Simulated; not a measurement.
# Hg2La2Rb2Se6, a composed functional: a self-consistent calculation at fixed positions

Program: an electronic-structure code (development build), plane waves with its own PAW datasets. The cell is a known structure type with other elements put in, then strained and with its atoms displaced. It was generated, and needn't be a real material.

## Input

Lengths are in Å, energies in eV and positions fractional. Keys for the starting density, mixing and convergence are left out.

```yaml
crystal:
  lattice:
    - [4.479567, 0.060577, -0.012527]
    - [2.131521, -7.967549, 0.054666]
    - [0.032469, 0.088366, -11.523959]
  atoms:
    - { symbol: Hg, position: [0.443691, 0.096413, 0.751269] }
    - { symbol: Hg, position: [0.541348, 0.915281, 0.249472] }
    - { symbol: La, position: [0.981567, 0.003347, 0.002988] }
    - { symbol: La, position: [0.004728, 0.992071, 0.505596] }
    - { symbol: Rb, position: [0.734363, 0.513934, 0.750354] }
    - { symbol: Rb, position: [0.273719, 0.486015, 0.249602] }
    - { symbol: Se, position: [0.372731, 0.242409, 0.952087] }
    - { symbol: Se, position: [0.616248, 0.749289, 0.442991] }
    - { symbol: Se, position: [0.615143, 0.76115, 0.043116] }
    - { symbol: Se, position: [0.388082, 0.24062, 0.547501] }
    - { symbol: Se, position: [0.083345, 0.872118, 0.745388] }
    - { symbol: Se, position: [0.933454, 0.123386, 0.249181] }
kpoints:
  mp_grid: { grid: [4, 3, 2], shift: [0.5, 0.5, 0.5] }
magnetization:
  spin_polarized: false
scf:
  occupations: { method: fermi_dirac, width: 0.0304 }
  lower_state_search: "off"
hamiltonian:
  pseudopotentials: { kind: paw }
  xc: { exchange: { pbe: 0.82, slater: 0.18 }, correlation: pbe }
basis:
  ecutwfc: 420
```

## Result

- Free energy: -79082.4759 eV per cell, -6590.2063 eV per atom (its zero depends on the PAW datasets)
- Energy extrapolated to zero smearing: -79082.4759 eV per cell
- Valence electrons: 176
- k-points at the start of the run: 12
- Spin: not polarised

Electrons near each atom are the smooth valence density's integral over a sphere (radii in Å: Hg 1.40, La 1.40, Rb 1.40, Se 1.40). The spheres may overlap, only waves up to 11 Å⁻¹ are summed, and the values aren't ionic charges.

| Atom | Electrons |
|---|---|
| Hg 1 | 18.59 |
| Hg 2 | 18.59 |
| La 3 | 8.17 |
| La 4 | 8.16 |
| Rb 5 | 7.42 |
| Rb 6 | 7.43 |
| Se 7 | 15.04 |
| Se 8 | 15.02 |
| Se 9 | 15.01 |
| Se 10 | 15.01 |
| Se 11 | 15.01 |
| Se 12 | 15.02 |

Long-wave Fourier components of the smooth valence density, as its integral over the cell times exp(-iG·r), in electrons:

| h k l | d, Å | Re | Im |
|---|---|---|---|
| 0 0 1 | 11.523 | 0.30 | -0.27 |
| 0 1 0 | 7.995 | 58.0 | -0.55 |
| 0 1 -1 | 6.616 | -14.1 | 0.02 |
| 0 1 1 | 6.522 | 15.7 | -1.28 |
| 0 0 2 | 5.761 | -14.4 | 0.40 |
| 0 1 -2 | 4.708 | -17.1 | 2.31 |
| 0 1 2 | 4.641 | -19.5 | -1.49 |
| 1 0 0 | 4.343 | -34.1 | -2.50 |
| 1 1 0 | 4.282 | -29.2 | -1.40 |
| 1 0 1 | 4.076 | 20.2 | 0.96 |
| 1 0 -1 | 4.051 | -20.1 | -0.22 |
| 1 1 1 | 4.016 | -17.7 | -0.08 |
| 1 1 -1 | 4.013 | 13.6 | -0.13 |
| 0 2 0 | 3.998 | -15.7 | -1.62 |

This state isn't known to be the ground state.
